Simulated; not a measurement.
# CrSe2Li, a composed functional: a self-consistent calculation at fixed positions

Program: an electronic-structure code (development build), plane waves with its own PAW datasets. The cell is a known structure type with other elements put in, then strained and with its atoms displaced. It was generated, and needn't be a real material.

## Input

Lengths are in Å, energies in eV and positions fractional. Keys for the starting density, mixing and convergence are left out.

```yaml
crystal:
  lattice:
    - [1.850537, 3.155537, -0.026058]
    - [-1.735294, 3.089002, -0.002501]
    - [-0.041035, -0.028722, 6.328418]
  atoms:
    - { symbol: Cr, position: [0.989643, 0.025651, 0.989051] }
    - { symbol: Se, position: [0.323587, 0.346176, 0.224042] }
    - { symbol: Se, position: [0.614761, 0.736276, 0.757132] }
    - { symbol: Li, position: [0.994632, 0.985832, 0.489462] }
kpoints:
  mp_grid: { grid: [6, 6, 3], shift: [0.0, 0.5, 0.5] }
magnetization:
  spin_polarized: false
scf:
  occupations: { method: fermi_dirac }
  lower_state_search: "off"
hamiltonian:
  pseudopotentials: { kind: paw }
  xc: { exchange: { pbe: 0.52, rpw86: 0.48 }, correlation: pbe }
basis:
  ecutwfc: 420
```

## Result

- Free energy: -14566.6974 eV per cell, -3641.6743 eV per atom (its zero depends on the PAW datasets)
- Energy extrapolated to zero smearing: -14566.5978 eV per cell
- Valence electrons: 49
- k-points at the start of the run: 54
- Spin: not polarised

Electrons near each atom are the smooth valence density's integral over a sphere (radii in Å: Cr 1.40, Se 1.40, Li 1.40). The spheres may overlap, only waves up to 11 Å⁻¹ are summed, and the values aren't ionic charges.

| Atom | Electrons |
|---|---|
| Cr 1 | 13.32 |
| Se 2 | 15.12 |
| Se 3 | 15.13 |
| Li 4 | 2.77 |

Long-wave Fourier components of the smooth valence density, as its integral over the cell times exp(-iG·r), in electrons:

| h k l | d, Å | Re | Im |
|---|---|---|---|
| 0 0 1 | 6.328 | 13.0 | 0.87 |
| 0 0 2 | 3.164 | -10.5 | -1.03 |
| 1 0 0 | 3.159 | -1.94 | -1.97 |
| 1 1 0 | 3.121 | -0.60 | 0.10 |
| 0 1 0 | 3.059 | 4.01 | 0.58 |
| 1 0 -1 | 2.844 | 22.3 | 2.07 |
| 1 1 -1 | 2.808 | -11.4 | 0.73 |
| 1 0 1 | 2.808 | -10.1 | -3.44 |
| 1 1 1 | 2.789 | 23.4 | -0.69 |
| 0 1 1 | 2.762 | -12.5 | 2.89 |
| 0 1 -1 | 2.747 | 24.4 | -7.84 |
| 1 0 -2 | 2.253 | 22.1 | 0.29 |
| 1 1 -2 | 2.232 | 14.7 | -2.84 |
| 1 0 2 | 2.218 | 15.8 | 4.00 |

This state isn't known to be the ground state.
